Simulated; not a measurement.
# F2S2Tb2, a composed functional: a self-consistent calculation at fixed positions

Program: an electronic-structure code (development build), plane waves with its own PAW datasets. The cell is a known structure type with other elements put in, at an estimated volume. It was generated, and needn't be a real material.

## Input

Lengths are in Å, energies in eV and positions fractional. Keys for the starting density, mixing and convergence are left out.

```yaml
crystal:
  lattice:
    - [3.863356, 0.0, 0.0]
    - [0.0, 3.863356, 0.0]
    - [0.0, 0.0, 6.859619]
  atoms:
    - { symbol: F, position: [0.75, 0.25, 0.0], spin: 0.0 }
    - { symbol: F, position: [0.25, 0.75, 0.0], spin: 0.0 }
    - { symbol: S, position: [0.25, 0.25, 0.6487], spin: 0.0 }
    - { symbol: S, position: [0.75, 0.75, 0.3513], spin: 0.0 }
    - { symbol: Tb, position: [0.25, 0.25, 0.2296], spin: 6.0 }
    - { symbol: Tb, position: [0.75, 0.75, 0.7704], spin: 6.0 }
kpoints:
  mp_grid: { grid: [5, 5, 3], shift: [0, 0, 0] }
magnetization:
  spin_polarized: true
scf:
  occupations: { method: fermi_dirac, width: 0.1439 }
hamiltonian:
  pseudopotentials: { kind: paw }
  xc:
    exchange: hjs_pbesol
    correlation: pbesol
    exx: { coeff: 0.175, omega: 0.171 }
basis:
  ecutwfc: 420
```

## Result

- Free energy: -23110.5589 eV per cell, -3851.7598 eV per atom (its zero depends on the PAW datasets)
- Energy extrapolated to zero smearing: -23110.5588 eV per cell
- Valence electrons: 64
- k-points at the start of the run: 12
- Spin: collinear
- Total spin moment of the cell: about 12.0 μB

Electrons near each atom are the smooth valence density's integral over a sphere (radii in Å: F 0.96, S 1.32, Tb 1.40). The spheres may overlap, only waves up to 11 Å⁻¹ are summed, and the values aren't ionic charges. The spin moments are the program's own, from other spheres that don't overlap.

| Atom | Electrons | Spin moment, μB |
|---|---|---|
| F 1 | 6.73 | 0.00 |
| F 2 | 6.73 | 0.00 |
| S 3 | 5.42 | -0.03 |
| S 4 | 5.42 | -0.03 |
| Tb 5 | 16.55 | 5.95 |
| Tb 6 | 16.55 | 5.95 |

Long-wave Fourier components of the smooth valence density, as its integral over the cell times exp(-iG·r), in electrons:

| h k l | d, Å | Re | Im |
|---|---|---|---|
| 0 0 1 | 6.860 | 11.4 | 0.00 |
| 0 0 2 | 3.430 | -14.7 | 0.00 |
| 0 1 1 | 3.366 | -19.4 | 0.00 |
| 0 1 -1 | 3.366 | 19.4 | 0.00 |
| 1 0 1 | 3.366 | -19.4 | 0.00 |
| 1 0 -1 | 3.366 | 19.4 | 0.00 |
| 1 1 0 | 2.732 | -15.3 | 0.00 |
| 1 -1 0 | 2.732 | 15.3 | 0.00 |
| 0 1 2 | 2.565 | -8.75 | 0.00 |
| 0 1 -2 | 2.565 | 8.75 | 0.00 |
| 1 0 2 | 2.565 | -8.75 | 0.00 |
| 1 0 -2 | 2.565 | 8.75 | 0.00 |
| 1 1 1 | 2.538 | 9.60 | 0.00 |
| 1 1 -1 | 2.538 | 9.60 | 0.00 |

This state isn't known to be the ground state. An open f shell has many self-consistent states, and a run often ends in a higher one.
